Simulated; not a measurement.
# Os2LuSi2FeC2N2S2, PBE: a self-consistent calculation at fixed positions

Program: an electronic-structure code (development build), plane waves with its own PAW datasets. The cell is a stack of two films. It was generated, and needn't be a real material.

## Input

Lengths are in Å, energies in eV and positions fractional. Keys for the starting density, mixing and convergence are left out.

```yaml
crystal:
  lattice:
    - [3.900514, -0.060177, 0.139955]
    - [1.869686, 5.247698, 0.212939]
    - [0.354882, 0.270746, 9.396534]
  atoms:
    - { symbol: Os, position: [0.50632, 0.121884, 0.098748], spin: 2.0 }
    - { symbol: Os, position: [0.926695, 0.265381, 0.298537], spin: -2.0 }
    - { symbol: Lu, position: [0.225586, 0.690076, 0.195617], spin: 0.0 }
    - { symbol: Si, position: [0.527003, 0.059864, 0.345199], spin: 0.0 }
    - { symbol: Si, position: [0.895681, 0.317303, 0.046659], spin: 0.0 }
    - { symbol: Fe, position: [0.353089, 0.597524, 0.70043], spin: -4.0 }
    - { symbol: C, position: [0.622128, 0.05016, 0.573055], spin: 0.0 }
    - { symbol: C, position: [0.062187, 0.152224, 0.83259], spin: 0.0 }
    - { symbol: "N", position: [0.523238, 0.263166, 0.596273], spin: 0.0 }
    - { symbol: "N", position: [0.197388, 0.921766, 0.805315], spin: 0.0 }
    - { symbol: S, position: [0.772947, 0.736563, 0.546736], spin: 0.0 }
    - { symbol: S, position: [0.928878, 0.458078, 0.850199], spin: 0.0 }
kpoints:
  mp_grid: { grid: [5, 4, 2], shift: [0.5, 0.0, 0.5] }
magnetization:
  spin_polarized: true
scf:
  occupations: { method: gaussian, width: 0.113 }
hamiltonian:
  pseudopotentials: { kind: paw }
  xc: pbe
basis:
  ecutwfc: 420
```

## Result

- Free energy: -46319.2615 eV per cell, -3859.9385 eV per atom (its zero depends on the PAW datasets)
- Energy extrapolated to zero smearing: -46319.2335 eV per cell
- Valence electrons: 111
- k-points at the start of the run: 20
- Spin: collinear
- Total spin moment of the cell: about -2.3 μB

Electrons near each atom are the smooth valence density's integral over a sphere (radii in Å: Os 1.40, Lu 1.40, Si 1.40, Fe 1.40, C 1.06, N 1.02, S 1.32). The spheres may overlap, only waves up to 11 Å⁻¹ are summed, and the values aren't ionic charges. The spin moments are the program's own, from other spheres that don't overlap.

| Atom | Electrons | Spin moment, μB |
|---|---|---|
| Os 1 | 15.23 | 0.02 |
| Os 2 | 15.14 | 0.02 |
| Lu 3 | 22.77 | 0.01 |
| Si 4 | 4.22 | 0.01 |
| Si 5 | 4.79 | 0.00 |
| Fe 6 | 15.67 | -2.31 |
| C 7 | 4.93 | 0.01 |
| C 8 | 4.62 | 0.02 |
| N 9 | 5.37 | -0.01 |
| N 10 | 5.13 | -0.02 |
| S 11 | 5.67 | -0.01 |
| S 12 | 6.07 | -0.01 |

Long-wave Fourier components of the smooth valence density, as its integral over the cell times exp(-iG·r), in electrons:

| h k l | d, Å | Re | Im |
|---|---|---|---|
| 0 0 1 | 9.366 | 6.54 | -16.6 |
| 0 1 0 | 5.269 | -6.04 | -0.26 |
| 0 1 1 | 4.710 | -0.70 | -8.16 |
| 0 0 2 | 4.683 | -31.8 | -24.4 |
| 0 1 -1 | 4.483 | 8.89 | 4.49 |
| 1 0 0 | 3.691 | -4.64 | -19.7 |
| 1 1 0 | 3.611 | 20.8 | 9.22 |
| 0 1 2 | 3.605 | 27.9 | -10.1 |
| 1 0 1 | 3.495 | -0.22 | -18.2 |
| 1 1 1 | 3.474 | 2.72 | -1.44 |
| 0 1 -2 | 3.405 | 1.52 | -16.2 |
| 1 0 -1 | 3.376 | 3.07 | -0.10 |
| 1 1 -1 | 3.272 | -4.44 | 2.75 |
| 0 0 3 | 3.122 | -8.27 | 4.61 |

This state isn't known to be the ground state.
